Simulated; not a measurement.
# CeP2O6H2, PBE: a self-consistent calculation at fixed positions

Program: an electronic-structure code (development build), plane waves with its own PAW datasets. The cell is disordered. It was generated, and needn't be a real material.

## Input

Lengths are in Å, energies in eV and positions fractional. Keys for the starting density, mixing and convergence are left out.

```yaml
crystal:
  lattice:
    - [5.810804, 0.039357, -0.54319]
    - [0.391179, 4.657439, -0.768359]
    - [1.274261, -0.202637, 5.961103]
  atoms:
    - { symbol: Ce, position: [0.562565, 0.008583, 0.810141] }
    - { symbol: P, position: [0.891252, 0.474741, 0.429576] }
    - { symbol: P, position: [0.31472, 0.690005, 0.305873] }
    - { symbol: O, position: [0.933266, 0.881445, 0.257849] }
    - { symbol: O, position: [0.709092, 0.552551, 0.09734] }
    - { symbol: O, position: [0.151843, 0.690983, 0.967007] }
    - { symbol: O, position: [0.260584, 0.201537, 0.36283] }
    - { symbol: O, position: [0.291947, 0.504372, 0.641918] }
    - { symbol: O, position: [0.057532, 0.28565, 0.807648] }
    - { symbol: H, position: [0.565187, 0.095169, 0.361683] }
    - { symbol: H, position: [0.754754, 0.184825, 0.200593] }
kpoints:
  mp_grid: { grid: [3, 4, 3], shift: [0.5, 0.0, 0.0] }
magnetization:
  spin_polarized: false
scf:
  occupations: { method: fermi_dirac }
  lower_state_search: "off"
hamiltonian:
  pseudopotentials: { kind: paw }
  xc: pbe
basis:
  ecutwfc: 420
```

## Result

- Free energy: -11501.1919 eV per cell, -1045.5629 eV per atom (its zero depends on the PAW datasets)
- Energy extrapolated to zero smearing: -11500.9215 eV per cell
- Valence electrons: 60
- k-points at the start of the run: 19
- Spin: not polarised

Electrons near each atom are the smooth valence density's integral over a sphere (radii in Å: Ce 1.40, P 1.39, O 0.95, H 0.66). The spheres may overlap, only waves up to 11 Å⁻¹ are summed, and the values aren't ionic charges.

| Atom | Electrons |
|---|---|
| Ce 1 | 9.01 |
| P 2 | 3.78 |
| P 3 | 3.75 |
| O 4 | 5.28 |
| O 5 | 5.31 |
| O 6 | 5.22 |
| O 7 | 5.31 |
| O 8 | 5.27 |
| O 9 | 5.22 |
| H 10 | 0.48 |
| H 11 | 0.46 |

Long-wave Fourier components of the smooth valence density, as its integral over the cell times exp(-iG·r), in electrons:

| h k l | d, Å | Re | Im |
|---|---|---|---|
| 0 0 1 | 5.949 | 3.00 | -0.62 |
| 1 0 0 | 5.749 | 2.93 | -6.25 |
| 0 1 0 | 4.627 | -3.67 | 0.90 |
| 1 0 1 | 4.452 | 5.17 | 0.96 |
| 0 1 -1 | 4.040 | -5.08 | 6.61 |
| 1 0 -1 | 3.876 | -3.32 | 10.2 |
| 1 1 0 | 3.851 | -6.37 | 4.58 |
| 1 -1 0 | 3.400 | -0.73 | 3.18 |
| 0 1 1 | 3.358 | 4.76 | 5.02 |
| 1 1 -1 | 3.333 | 4.42 | 3.13 |
| 1 -1 1 | 3.279 | -18.3 | -13.2 |
| 1 1 1 | 3.142 | 0.68 | -6.47 |
| 0 0 2 | 2.974 | -7.62 | 6.46 |
| 2 0 0 | 2.875 | -4.75 | -4.10 |

This state isn't known to be the ground state.
